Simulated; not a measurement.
# Cr2Sb2, PBE: a self-consistent calculation at fixed positions

Program: an electronic-structure code (development build), plane waves with its own PAW datasets. The cell matches entry 9008889 of the Crystallography Open Database, at 0.983 times its volume per atom.

## Input

Lengths are in Å, energies in eV and positions fractional. Keys for the starting density, mixing and convergence are left out.

```yaml
crystal:
  lattice:
    - [2.042412, 3.537559, 0.0]
    - [-2.042412, 3.537559, 0.0]
    - [0.0, 0.0, 5.409309]
  atoms:
    - { symbol: Cr, position: [0.0, 0.0, 0.0] }
    - { symbol: Cr, position: [0.0, 0.0, 0.5] }
    - { symbol: Sb, position: [0.33333, 0.33334, 0.25] }
    - { symbol: Sb, position: [0.66666, 0.66667, 0.75] }
kpoints:
  mp_grid: { grid: [5, 5, 4], shift: [0.0, 0.0, 0.5] }
magnetization:
  spin_polarized: false
scf:
  occupations: { method: fermi_dirac, width: 0.0386 }
  lower_state_search: "off"
hamiltonian:
  pseudopotentials: { kind: paw }
  xc: pbe
basis:
  ecutwfc: 420
```

## Result

- Free energy: -19722.9763 eV per cell, -4930.7441 eV per atom (its zero depends on the PAW datasets)
- Energy extrapolated to zero smearing: -19722.9581 eV per cell
- Valence electrons: 58
- k-points at the start of the run: 10
- Spin: not polarised

Electrons near each atom are the smooth valence density's integral over a sphere (radii in Å: Cr 1.40, Sb 1.40). The spheres may overlap, only waves up to 11 Å⁻¹ are summed, and the values aren't ionic charges.

| Atom | Electrons |
|---|---|
| Cr 1 | 13.42 |
| Cr 2 | 13.42 |
| Sb 3 | 13.24 |
| Sb 4 | 13.24 |

Long-wave Fourier components of the smooth valence density, as its integral over the cell times exp(-iG·r), in electrons:

| h k l | d, Å | Re | Im |
|---|---|---|---|
| 0 1 0 | 3.538 | 10.7 | 0.00 |
| 1 0 0 | 3.538 | 10.7 | 0.00 |
| 1 1 0 | 3.538 | 10.7 | 0.00 |
| 0 1 1 | 2.961 | -15.1 | 0.00 |
| 0 1 -1 | 2.961 | 15.1 | 0.00 |
| 1 0 1 | 2.961 | -15.1 | 0.00 |
| 1 0 -1 | 2.961 | 15.1 | 0.00 |
| 1 1 1 | 2.961 | 15.1 | 0.00 |
| 1 1 -1 | 2.961 | -15.1 | 0.00 |
| 0 0 2 | 2.705 | 1.06 | 0.00 |
| 0 1 2 | 2.149 | 20.5 | 0.00 |
| 0 1 -2 | 2.149 | 20.5 | 0.00 |
| 1 0 2 | 2.149 | 20.5 | 0.00 |
| 1 0 -2 | 2.149 | 20.5 | 0.00 |

This state isn't known to be the ground state.
